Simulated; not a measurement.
# Mn2Nb2F12Cd, r2SCAN: a self-consistent calculation at fixed positions

Program: an electronic-structure code (development build), plane waves with its own PAW datasets. The cell is a crystal's, with a point defect. It was generated, and needn't be a real material.

## Input

Lengths are in Å, energies in eV and positions fractional. Keys for the starting density, mixing and convergence are left out.

```yaml
crystal:
  lattice:
    - [5.924912, 3.256827, -5.014792]
    - [-2.909193, 4.88722, 0.061038]
    - [2.791401, 1.623889, 4.819942]
  atoms:
    - { symbol: Mn, position: [0.992423, 0.502394, 0.516421], spin: 4.5 }
    - { symbol: Mn, position: [0.508659, 0.990291, 0.004398], spin: 4.5 }
    - { symbol: Nb, position: [0.000602, 0.988771, 0.002664], spin: 1.0 }
    - { symbol: Nb, position: [0.498427, 0.489832, 0.499622], spin: 1.0 }
    - { symbol: F, position: [0.047671, 0.198605, 0.292742], spin: 0.0 }
    - { symbol: F, position: [0.543428, 0.70607, 0.812777], spin: 0.0 }
    - { symbol: F, position: [0.26112, 0.597149, 0.511202], spin: 0.0 }
    - { symbol: F, position: [0.755404, 0.089695, 0.998214], spin: 0.0 }
    - { symbol: F, position: [0.439353, 0.213699, 0.667548], spin: 0.0 }
    - { symbol: F, position: [0.950822, 0.70426, 0.190815], spin: 0.0 }
    - { symbol: F, position: [0.465076, 0.318703, 0.217868], spin: 0.0 }
    - { symbol: F, position: [0.940507, 0.806992, 0.70875], spin: 0.0 }
    - { symbol: F, position: [0.233233, 0.896135, 0.997274], spin: 0.0 }
    - { symbol: F, position: [0.75241, 0.384047, 0.501169], spin: 0.0 }
    - { symbol: F, position: [0.037647, 0.295376, 0.798834], spin: 0.0 }
    - { symbol: F, position: [0.565374, 0.795934, 0.310776], spin: 0.0 }
    - { symbol: Cd, position: [0.248779, 0.089492, 0.572166], spin: 0.0 }
kpoints:
  mp_grid: { grid: [2, 3, 3], shift: [0.0, 0.0, 0.0] }
magnetization:
  spin_polarized: true
scf:
  occupations: { method: cold, width: 0.0636 }
hamiltonian:
  pseudopotentials: { kind: paw }
  xc: r2scan
total_charge: -1
basis:
  ecutwfc: 500
```

## Result

- Free energy: -34923.4347 eV per cell, -2054.3197 eV per atom (its zero depends on the PAW datasets)
- Energy extrapolated to zero smearing: -34923.4357 eV per cell
- Valence electrons: 161
- k-points at the start of the run: 10
- Spin: collinear
- Total spin moment of the cell: about 5.2 μB

Electrons near each atom are the smooth valence density's integral over a sphere (radii in Å: Mn 1.40, Nb 1.40, F 0.96, Cd 1.40). The spheres may overlap, only waves up to 11 Å⁻¹ are summed, and the values aren't ionic charges. The spin moments are the program's own, from other spheres that don't overlap.

| Atom | Electrons | Spin moment, μB |
|---|---|---|
| Mn 1 | 13.92 | 4.16 |
| Mn 2 | 13.88 | 4.09 |
| Nb 3 | 11.51 | -0.88 |
| Nb 4 | 11.68 | -0.85 |
| F 5 | 6.76 | -0.03 |
| F 6 | 6.75 | 0.03 |
| F 7 | 6.73 | -0.05 |
| F 8 | 6.74 | 0.01 |
| F 9 | 6.96 | -0.05 |
| F 10 | 6.76 | 0.00 |
| F 11 | 6.79 | -0.02 |
| F 12 | 6.76 | 0.00 |
| F 13 | 6.75 | -0.06 |
| F 14 | 6.73 | 0.01 |
| F 15 | 6.77 | 0.00 |
| F 16 | 6.74 | 0.01 |
| Cd 17 | 19.14 | -0.03 |

Long-wave Fourier components of the smooth valence density, as its integral over the cell times exp(-iG·r), in electrons:

| h k l | d, Å | Re | Im |
|---|---|---|---|
| 1 0 0 | 8.403 | 0.99 | -15.8 |
| 0 0 1 | 5.795 | -16.7 | 8.50 |
| 0 1 0 | 5.685 | 14.7 | -8.05 |
| 1 0 -1 | 4.881 | -10.5 | 13.6 |
| 1 -1 0 | 4.784 | 5.72 | -12.8 |
| 1 0 1 | 4.667 | 5.99 | 18.2 |
| 1 1 0 | 4.636 | -11.4 | -12.6 |
| 2 0 0 | 4.202 | 40.4 | 0.41 |
| 0 1 1 | 4.062 | 46.9 | 17.3 |
| 0 1 -1 | 4.055 | 40.8 | 8.00 |
| 1 -1 -1 | 3.743 | -11.6 | 12.2 |
| 1 1 -1 | 3.665 | 1.82 | 15.2 |
| 1 -1 1 | 3.639 | -2.81 | 15.5 |
| 1 1 1 | 3.577 | 14.1 | 6.05 |

A later search on this cell and these settings reached a state 1.7 meV per atom lower, so the state above isn't the ground state.
